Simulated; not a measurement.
# Ba2O6NaOs, PBE0: a self-consistent calculation at fixed positions

Program: an electronic-structure code (development build), plane waves with its own PAW datasets. The cell is strained, with displaced atoms. It was generated, and needn't be a real material.

## Input

Lengths are in Å, energies in eV and positions fractional. Keys for the starting density, mixing and convergence are left out.

```yaml
crystal:
  lattice:
    - [-0.014337, 4.197499, 4.208143]
    - [4.188219, 0.003777, 4.190029]
    - [4.206683, 4.197848, -0.014687]
  atoms:
    - { symbol: Ba, position: [0.240265, 0.219081, 0.227191] }
    - { symbol: Ba, position: [0.728773, 0.744305, 0.757041] }
    - { symbol: O, position: [0.780226, 0.256223, 0.215376] }
    - { symbol: O, position: [0.202134, 0.767978, 0.193418] }
    - { symbol: O, position: [0.200269, 0.779766, 0.772325] }
    - { symbol: O, position: [0.747935, 0.219695, 0.788948] }
    - { symbol: O, position: [0.236573, 0.225026, 0.77012] }
    - { symbol: O, position: [0.778755, 0.790307, 0.210186] }
    - { symbol: Na, position: [0.487509, 0.517313, 0.518064] }
    - { symbol: Os, position: [0.978103, 0.036786, 0.980046] }
kpoints:
  mp_grid: { grid: [2, 2, 2], shift: [0, 0, 0] }
magnetization:
  spin_polarized: false
scf:
  occupations: { method: fermi_dirac }
hamiltonian:
  pseudopotentials: { kind: paw }
  xc: pbe0
basis:
  ecutwfc: 420
```

## Result

The hybrid ran on the mesh above. Its free energy and density were then corrected to a 4×4×4 mesh, by adding the change that a PBE run showed between the two meshes.

- Free energy: -28183.2073 eV per cell, -2818.3207 eV per atom (its zero depends on the PAW datasets)
- Valence electrons: 81
- k-points at the start of the run: 8
- Spin: not polarised

Electrons near each atom are the smooth valence density's integral over a sphere (radii in Å: Ba 1.40, O 0.95, Na 1.40, Os 1.40). The spheres may overlap, only waves up to 11 Å⁻¹ are summed, and the values aren't ionic charges.

| Atom | Electrons |
|---|---|
| Ba 1 | 7.34 |
| Ba 2 | 7.32 |
| O 3 | 5.70 |
| O 4 | 5.73 |
| O 5 | 5.70 |
| O 6 | 5.80 |
| O 7 | 5.72 |
| O 8 | 5.73 |
| Na 9 | 8.55 |
| Os 10 | 16.21 |

Long-wave Fourier components of the smooth valence density, as the integral over the cell of the density times exp(-iG·r), in electrons:

| h k l | d, Å | Re | Im |
|---|---|---|---|
| 0 0 1 | 4.865 | 12.8 | 2.78 |
| 1 0 0 | 4.865 | 9.64 | 1.26 |
| 1 1 1 | 4.843 | 7.53 | 1.80 |
| 0 1 0 | 4.837 | 9.79 | -1.84 |
| 1 1 0 | 4.206 | 18.9 | -1.11 |
| 0 1 1 | 4.205 | 18.5 | -2.73 |
| 1 0 1 | 4.196 | 19.5 | 0.27 |
| 1 0 -1 | 2.985 | 14.0 | 3.37 |
| 2 1 1 | 2.972 | 14.1 | 1.27 |
| 1 1 2 | 2.971 | 14.1 | -0.61 |
| 0 1 -1 | 2.969 | 13.9 | -2.85 |
| 1 -1 0 | 2.969 | 13.3 | 1.71 |
| 1 2 1 | 2.962 | 12.1 | 3.44 |
| 2 1 0 | 2.542 | 1.75 | 0.84 |

This state isn't known to be the ground state.
